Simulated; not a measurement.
# Ge2Y2Au2, PBE: a self-consistent calculation at fixed positions

Program: an electronic-structure code (development build), plane waves with its own PAW datasets. The cell is a known structure type with other elements put in, then strained and with its atoms displaced. It was generated, and needn't be a real material.

## Input

Lengths are in Å, energies in eV and positions fractional. Keys for the starting density, mixing and convergence are left out.

```yaml
crystal:
  lattice:
    - [2.164135, 3.854838, -0.02108]
    - [-2.211723, 3.882313, 0.005264]
    - [-0.0419, -0.014523, 7.006731]
  atoms:
    - { symbol: Ge, position: [0.66028, 0.665597, 0.468863] }
    - { symbol: Ge, position: [0.348764, 0.337213, 0.996998] }
    - { symbol: "Y", position: [0.994129, 0.994778, 0.248461] }
    - { symbol: "Y", position: [0.002361, 0.984508, 0.75637] }
    - { symbol: Au, position: [0.672316, 0.673227, 0.059172] }
    - { symbol: Au, position: [0.302161, 0.334877, 0.554935] }
kpoints:
  mp_grid: { grid: [5, 5, 3], shift: [0.0, 0.5, 0.0] }
magnetization:
  spin_polarized: false
scf:
  occupations: { method: fermi_dirac }
  lower_state_search: "off"
hamiltonian:
  pseudopotentials: { kind: paw }
  xc: pbe
basis:
  ecutwfc: 420
```

## Result

- Free energy: -42590.6102 eV per cell, -7098.4350 eV per atom (its zero depends on the PAW datasets)
- Energy extrapolated to zero smearing: -42590.5923 eV per cell
- Valence electrons: 88
- k-points at the start of the run: 38
- Spin: not polarised

Electrons near each atom are the smooth valence density's integral over a sphere (radii in Å: Ge 1.40, Y 1.40, Au 1.40). The spheres may overlap, only waves up to 11 Å⁻¹ are summed, and the values aren't ionic charges.

| Atom | Electrons |
|---|---|
| Ge 1 | 13.15 |
| Ge 2 | 13.17 |
| Y 3 | 9.01 |
| Y 4 | 8.95 |
| Au 5 | 18.12 |
| Au 6 | 18.06 |

Long-wave Fourier components of the smooth valence density, as the integral over the cell of the density times exp(-iG·r), in electrons:

| h k l | d, Å | Re | Im |
|---|---|---|---|
| 0 0 1 | 7.006 | 0.53 | -2.70 |
| 1 1 0 | 3.868 | -13.0 | 0.46 |
| 0 1 0 | 3.829 | -11.5 | 1.31 |
| 1 0 0 | 3.788 | -9.92 | -0.41 |
| 0 0 2 | 3.503 | 27.7 | -12.6 |
| 1 1 -1 | 3.393 | 11.3 | -1.17 |
| 1 1 1 | 3.380 | -7.23 | 0.07 |
| 0 1 1 | 3.372 | 10.1 | 4.32 |
| 1 0 -1 | 3.350 | -12.4 | 3.34 |
| 0 1 -1 | 3.348 | -8.77 | 2.68 |
| 1 0 1 | 3.315 | 8.32 | 6.69 |
| 1 1 -2 | 2.602 | -27.1 | -6.64 |
| 0 1 2 | 2.596 | -26.9 | 3.60 |
| 1 1 2 | 2.591 | -23.2 | 6.56 |

This state isn't known to be the ground state.
